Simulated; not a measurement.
# Ge2W, PBE: a self-consistent calculation at fixed positions

Program: an electronic-structure code (development build), plane waves with its own PAW datasets. The cell is a known structure type with other elements put in, then strained and with its atoms displaced. It was generated, and needn't be a real material.

## Input

Lengths are in Å, energies in eV and positions fractional. Keys for the starting density, mixing and convergence are left out.

```yaml
crystal:
  lattice:
    - [-0.009617, 3.323224, -0.006836]
    - [3.320988, -0.009617, -0.007866]
    - [1.665268, 1.665131, -4.047258]
  atoms:
    - { symbol: Ge, position: [0.277601, 0.303006, 0.31787] }
    - { symbol: Ge, position: [0.686939, 0.570151, 0.680316] }
    - { symbol: W, position: [0.027954, 0.020712, 0.986919] }
kpoints:
  mp_grid: { grid: [6, 6, 5], shift: [0.0, 0.0, 0.0] }
magnetization:
  spin_polarized: false
scf:
  occupations: { method: fermi_dirac }
  lower_state_search: "off"
hamiltonian:
  pseudopotentials: { kind: paw }
  xc: pbe
basis:
  ecutwfc: 420
```

## Result

- Free energy: -18973.7252 eV per cell, -6324.5751 eV per atom (its zero depends on the PAW datasets)
- Energy extrapolated to zero smearing: -18973.7165 eV per cell
- Valence electrons: 42
- k-points at the start of the run: 92
- Spin: not polarised

Electrons near each atom are the smooth valence density's integral over a sphere (radii in Å: Ge 1.40, W 1.40). The spheres may overlap, only waves up to 11 Å⁻¹ are summed, and the values aren't ionic charges.

| Atom | Electrons |
|---|---|
| Ge 1 | 13.45 |
| Ge 2 | 13.52 |
| W 3 | 12.68 |

Long-wave Fourier components of the smooth valence density, as its integral over the cell times exp(-iG·r), in electrons:

| h k l | d, Å | Re | Im |
|---|---|---|---|
| 0 0 1 | 4.040 | 0.28 | 0.75 |
| 1 0 1 | 3.078 | -7.12 | -2.46 |
| 0 1 1 | 3.077 | 0.46 | -3.49 |
| 1 0 0 | 3.069 | 1.99 | -1.97 |
| 0 1 0 | 3.067 | -4.55 | -6.12 |
| 1 -1 0 | 2.356 | 19.5 | -4.45 |
| 1 1 1 | 2.342 | 19.3 | 6.88 |
| 0 1 2 | 2.097 | 18.1 | 6.19 |
| 1 0 2 | 2.097 | 17.9 | 1.64 |
| 1 0 -1 | 2.088 | 18.9 | 0.52 |
| 0 1 -1 | 2.087 | 17.4 | 4.63 |
| 1 -1 -1 | 2.035 | -6.90 | 2.77 |
| 1 -1 1 | 2.035 | 4.23 | 0.08 |
| 1 1 2 | 2.032 | 0.03 | -2.79 |

This state isn't known to be the ground state.
